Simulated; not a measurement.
# GdB2, a composed functional: a self-consistent calculation at fixed positions

Program: an electronic-structure code (development build), plane waves with its own PAW datasets. The cell is a known structure type with other elements put in, at an estimated volume. It was generated, and needn't be a real material.

## Input

Lengths are in Å, energies in eV and positions fractional. Keys for the starting density, mixing and convergence are left out.

```yaml
crystal:
  lattice:
    - [3.433375, 0.0, 0.0]
    - [-1.716688, 2.973395, 0.0]
    - [0.0, 0.0, 3.708046]
  atoms:
    - { symbol: Gd, position: [0.0, 0.0, 0.0] }
    - { symbol: B, position: [0.3333, 0.6667, 0.5] }
    - { symbol: B, position: [0.6666, 0.3333, 0.5] }
kpoints:
  mp_grid: { grid: [4, 4, 3], shift: [0, 0, 0] }
magnetization:
  spin_polarized: false
scf:
  occupations: { method: fermi_dirac }
hamiltonian:
  pseudopotentials: { kind: paw }
  xc:
    exchange: pbe
    correlation: pbe
    exx: [{ coeff: 0.167, omega: 0.827 }, { coeff: 0.03 }]
basis:
  ecutwfc: 420
```

## Result

The hybrid ran on the mesh above. Its free energy and density were then corrected to a 6×6×5 mesh, by adding the change that a PBE run showed between the two meshes.

- Free energy: -9637.5128 eV per cell, -3212.5043 eV per atom (its zero depends on the PAW datasets)
- Valence electrons: 24
- Spin: not polarised

Electrons near each atom are the smooth valence density's integral over a sphere (radii in Å: Gd 1.40, B 1.15). The spheres may overlap, only waves up to 11 Å⁻¹ are summed, and the values aren't ionic charges.

| Atom | Electrons |
|---|---|
| Gd 1 | 16.03 |
| B 2 | 2.82 |
| B 3 | 2.82 |

Long-wave Fourier components of the smooth valence density, as its integral over the cell times exp(-iG·r), in electrons:

| h k l | d, Å | Re | Im |
|---|---|---|---|
| 0 0 1 | 3.708 | 8.69 | 0.00 |
| 0 1 0 | 2.973 | 9.03 | 0.00 |
| 1 0 0 | 2.973 | 9.03 | 0.00 |
| 1 -1 0 | 2.973 | 9.03 | 0.00 |
| 0 1 1 | 2.320 | 8.85 | 0.00 |
| 0 1 -1 | 2.320 | 8.86 | 0.00 |
| 1 0 1 | 2.320 | 8.86 | 0.00 |
| 1 0 -1 | 2.320 | 8.85 | 0.00 |
| 1 -1 1 | 2.320 | 8.85 | 0.00 |
| 1 -1 -1 | 2.320 | 8.86 | 0.00 |
| 0 0 2 | 1.854 | 6.29 | 0.00 |
| 1 -2 0 | 1.717 | 5.28 | 0.00 |
| 1 1 0 | 1.717 | 5.28 | 0.00 |
| 2 -1 0 | 1.717 | 5.28 | 0.00 |

This state isn't known to be the ground state.
